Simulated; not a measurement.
# CuCoP2O7, PBE: a self-consistent calculation at fixed positions

Program: an electronic-structure code (development build), plane waves with its own PAW datasets. The cell is strained, with displaced atoms. It was generated, and needn't be a real material.

## Input

Lengths are in Å, energies in eV and positions fractional. Keys for the starting density, mixing and convergence are left out.

```yaml
crystal:
  lattice:
    - [1.763103, -4.362269, -0.068388]
    - [2.600276, 2.211103, 4.241985]
    - [-2.686586, -2.119764, 4.265376]
  atoms:
    - { symbol: Cu, position: [0.721081, 0.926401, 0.526083] }
    - { symbol: Co, position: [0.715932, 0.308211, 0.926133] }
    - { symbol: P, position: [0.299116, 0.380471, 0.433016] }
    - { symbol: P, position: [0.159005, 0.806027, 0.026474] }
    - { symbol: O, position: [0.005081, 0.260877, 0.589478] }
    - { symbol: O, position: [0.477201, 0.277421, 0.267838] }
    - { symbol: O, position: [0.495346, 0.53543, 0.577119] }
    - { symbol: O, position: [0.23172, 0.517847, 0.142596] }
    - { symbol: O, position: [0.466594, 0.00758, 0.853567] }
    - { symbol: O, position: [0.969735, 0.668171, 0.850464] }
    - { symbol: O, position: [0.963519, 0.999741, 0.120154] }
kpoints:
  mp_grid: { grid: [4, 4, 4], shift: [0.0, 0.0, 0.0] }
magnetization:
  spin_polarized: false
scf:
  occupations: { method: fermi_dirac }
  lower_state_search: "off"
hamiltonian:
  pseudopotentials: { kind: paw }
  xc: pbe
basis:
  ecutwfc: 420
```

## Result

- Free energy: -17230.1296 eV per cell, -1566.3754 eV per atom (its zero depends on the PAW datasets)
- Energy extrapolated to zero smearing: -17229.9694 eV per cell
- Valence electrons: 88
- k-points at the start of the run: 36
- Spin: not polarised

Electrons near each atom are the smooth valence density's integral over a sphere (radii in Å: Cu 1.40, Co 1.39, P 1.39, O 0.95). The spheres may overlap, only waves up to 11 Å⁻¹ are summed, and the values aren't ionic charges.

| Atom | Electrons |
|---|---|
| Cu 1 | 18.14 |
| Co 2 | 16.43 |
| P 3 | 10.27 |
| P 4 | 7.80 |
| O 5 | 5.98 |
| O 6 | 6.04 |
| O 7 | 5.83 |
| O 8 | 5.84 |
| O 9 | 5.79 |
| O 10 | 5.78 |
| O 11 | 5.69 |

Long-wave Fourier components of the smooth valence density, as its integral over the cell times exp(-iG·r), in electrons:

| h k l | d, Å | Re | Im |
|---|---|---|---|
| 0 0 1 | 5.210 | 0.66 | 8.44 |
| 0 1 0 | 5.143 | 4.76 | -10.1 |
| 1 0 0 | 4.490 | -4.84 | 20.1 |
| 0 1 1 | 4.252 | -10.6 | -6.47 |
| 1 -1 0 | 3.909 | -2.75 | 8.47 |
| 1 0 1 | 3.843 | -6.53 | -5.34 |
| 0 1 -1 | 3.262 | -7.78 | -9.67 |
| 1 -1 -1 | 3.136 | -22.8 | -15.5 |
| 1 -1 1 | 3.117 | -18.5 | -37.2 |
| 1 0 -1 | 3.084 | 17.6 | -4.86 |
| 1 1 1 | 3.041 | 25.7 | -7.98 |
| 1 1 0 | 3.024 | 5.44 | 18.9 |
| 0 1 2 | 2.613 | 14.7 | -1.41 |
| 0 0 2 | 2.605 | 18.7 | -0.89 |

This state isn't known to be the ground state.
